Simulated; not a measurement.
# TbN, r2SCAN with spin-orbit coupling: a self-consistent calculation at fixed positions

Program: an electronic-structure code (development build), plane waves with its own PAW datasets. The cell is a known structure type with other elements put in, at an estimated volume. It was generated, and needn't be a real material.

## Input

Lengths are in Å, energies in eV and positions fractional. Keys for the starting density, mixing and convergence are left out.

```yaml
crystal:
  lattice:
    - [0.0, 2.523407, 2.523407]
    - [2.523407, 0.0, 2.523407]
    - [2.523407, 2.523407, 0.0]
  atoms:
    - { symbol: Tb, position: [0.0, 0.0, 0.0], spin: 6, spin_axis: [-0.44976, 0.46639, 0.76171] }
    - { symbol: "N", position: [0.5, 0.5, 0.5] }
kpoints:
  mp_grid: { grid: [6, 6, 6], shift: [0.0, 0.0, 0.0] }
magnetization:
  noncollinear: true
  spin_orbit: true
scf:
  occupations: { method: fermi_dirac, width: 0.0662 }
hamiltonian:
  pseudopotentials: { kind: paw_fr }
  xc: r2scan
basis:
  ecutwfc: 500
```

## Result

- Free energy: -10325.8844 eV per cell, -5162.9422 eV per atom (its zero depends on the PAW datasets)
- Energy extrapolated to zero smearing: -10325.8784 eV per cell
- Valence electrons: 24
- k-points at the start of the run: 112
- Spin: spinor wavefunctions
- Total spin moment of the cell: about (-2.7, 2.8, 4.6) μB

Electrons near each atom are the smooth valence density's integral over a sphere (radii in Å: Tb 1.40, N 1.02). The spheres may overlap, only waves up to 11 Å⁻¹ are summed, and the values aren't ionic charges. The spin moments are the program's own, under a smooth weight round each atom that overlaps its neighbours', so an atom can show some of a neighbour's spin and they needn't add up to the total.

| Atom | Electrons | Spin moment (x, y, z), μB |
|---|---|---|
| Tb 1 | 16.72 | -2.61, 2.71, 4.42 |
| N 2 | 4.80 | -0.01, 0.02, 0.03 |

Long-wave Fourier components of the smooth valence density, as its integral over the cell times exp(-iG·r), in electrons:

| h k l | d, Å | Re | Im |
|---|---|---|---|
| 0 0 1 | 2.914 | 7.80 | 0.00 |
| 0 1 0 | 2.914 | 7.80 | 0.00 |
| 1 0 0 | 2.914 | 7.80 | 0.00 |
| 1 1 1 | 2.914 | 7.80 | 0.00 |
| 0 1 1 | 2.523 | 12.9 | 0.00 |
| 1 0 1 | 2.523 | 12.9 | 0.00 |
| 1 1 0 | 2.523 | 12.9 | 0.00 |
| 0 1 -1 | 1.784 | 7.95 | 0.00 |
| 1 0 -1 | 1.784 | 7.95 | 0.00 |
| 1 1 2 | 1.784 | 7.95 | 0.00 |
| 1 2 1 | 1.784 | 7.95 | 0.00 |
| 1 -1 0 | 1.784 | 7.95 | 0.00 |
| 2 1 1 | 1.784 | 7.95 | 0.00 |
| 0 1 2 | 1.522 | 3.77 | 0.00 |

This state isn't known to be the ground state. An open f shell has many self-consistent states, and a run often ends in a higher one.
